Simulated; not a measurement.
# Na4O8Co2Ge2, LDA: a self-consistent calculation at fixed positions

Program: an electronic-structure code (development build), plane waves with its own PAW datasets. The cell is strained, with displaced atoms. It was generated, and needn't be a real material.

## Input

Lengths are in Å, energies in eV and positions fractional. Keys for the starting density, mixing and convergence are left out.

```yaml
crystal:
  lattice:
    - [5.402947, 0.003914, 0.023717]
    - [0.004238, 7.284552, 0.000746]
    - [0.024955, 0.000586, 5.693696]
  atoms:
    - { symbol: Na, position: [0.49251, 0.267482, 0.317866] }
    - { symbol: Na, position: [0.976495, 0.733273, 0.681294] }
    - { symbol: O, position: [0.928579, 0.247457, 0.386933] }
    - { symbol: O, position: [0.416068, 0.724632, 0.624533] }
    - { symbol: O, position: [0.399177, 0.525026, 0.13833] }
    - { symbol: O, position: [0.927047, 0.046689, 0.843013] }
    - { symbol: O, position: [0.373362, 0.943434, 0.217494] }
    - { symbol: O, position: [0.882609, 0.421711, 0.798562] }
    - { symbol: Na, position: [0.991382, 0.466402, 0.174253] }
    - { symbol: Na, position: [0.456262, 0.970203, 0.813546] }
    - { symbol: Co, position: [0.025435, 0.006927, 0.197898] }
    - { symbol: Co, position: [0.488693, 0.502044, 0.797813] }
    - { symbol: O, position: [0.838436, 0.802635, 0.274259] }
    - { symbol: O, position: [0.308842, 0.281333, 0.697227] }
    - { symbol: Ge, position: [0.995048, 0.246504, 0.708105] }
    - { symbol: Ge, position: [0.527321, 0.749635, 0.334545] }
kpoints:
  mp_grid: { grid: [4, 3, 3], shift: [0.0, 0.5, 0.5] }
magnetization:
  spin_polarized: false
scf:
  occupations: { method: gaussian, width: 0.2445 }
  lower_state_search: "off"
hamiltonian:
  pseudopotentials: { kind: paw }
  xc: lda
basis:
  ecutwfc: 420
```

## Result

- Free energy: -28862.5235 eV per cell, -1803.9077 eV per atom (its zero depends on the PAW datasets)
- Energy extrapolated to zero smearing: -28862.1299 eV per cell
- Valence electrons: 146
- k-points at the start of the run: 19
- Spin: not polarised

Electrons near each atom are the smooth valence density's integral over a sphere (radii in Å: Na 1.40, O 0.95, Co 1.39, Ge 1.40). The spheres may overlap, only waves up to 11 Å⁻¹ are summed, and the values aren't ionic charges.

| Atom | Electrons |
|---|---|
| Na 1 | 8.41 |
| Na 2 | 8.31 |
| O 3 | 5.63 |
| O 4 | 5.71 |
| O 5 | 5.54 |
| O 6 | 5.72 |
| O 7 | 5.68 |
| O 8 | 5.96 |
| Na 9 | 8.60 |
| Na 10 | 8.45 |
| Co 11 | 16.74 |
| Co 12 | 16.64 |
| O 13 | 5.70 |
| O 14 | 5.73 |
| Ge 15 | 16.24 |
| Ge 16 | 14.41 |

Long-wave Fourier components of the smooth valence density, as its integral over the cell times exp(-iG·r), in electrons:

| h k l | d, Å | Re | Im |
|---|---|---|---|
| 0 1 0 | 7.285 | -1.49 | -2.57 |
| 0 0 1 | 5.694 | -1.08 | 1.90 |
| 1 0 0 | 5.403 | 2.13 | -3.96 |
| 0 1 1 | 4.486 | 12.5 | -20.8 |
| 0 1 -1 | 4.486 | -12.3 | 15.8 |
| 1 1 0 | 4.342 | 15.7 | -23.3 |
| 1 -1 0 | 4.337 | 20.9 | 18.9 |
| 1 0 1 | 3.936 | 5.60 | -5.19 |
| 1 0 -1 | 3.902 | 1.57 | 0.66 |
| 0 2 0 | 3.642 | 2.72 | 10.0 |
| 1 1 1 | 3.465 | 7.87 | 4.96 |
| 1 -1 1 | 3.462 | -0.61 | -7.00 |
| 1 1 -1 | 3.441 | 4.85 | 1.83 |
| 1 -1 -1 | 3.438 | 6.80 | -2.30 |

This state isn't known to be the ground state.
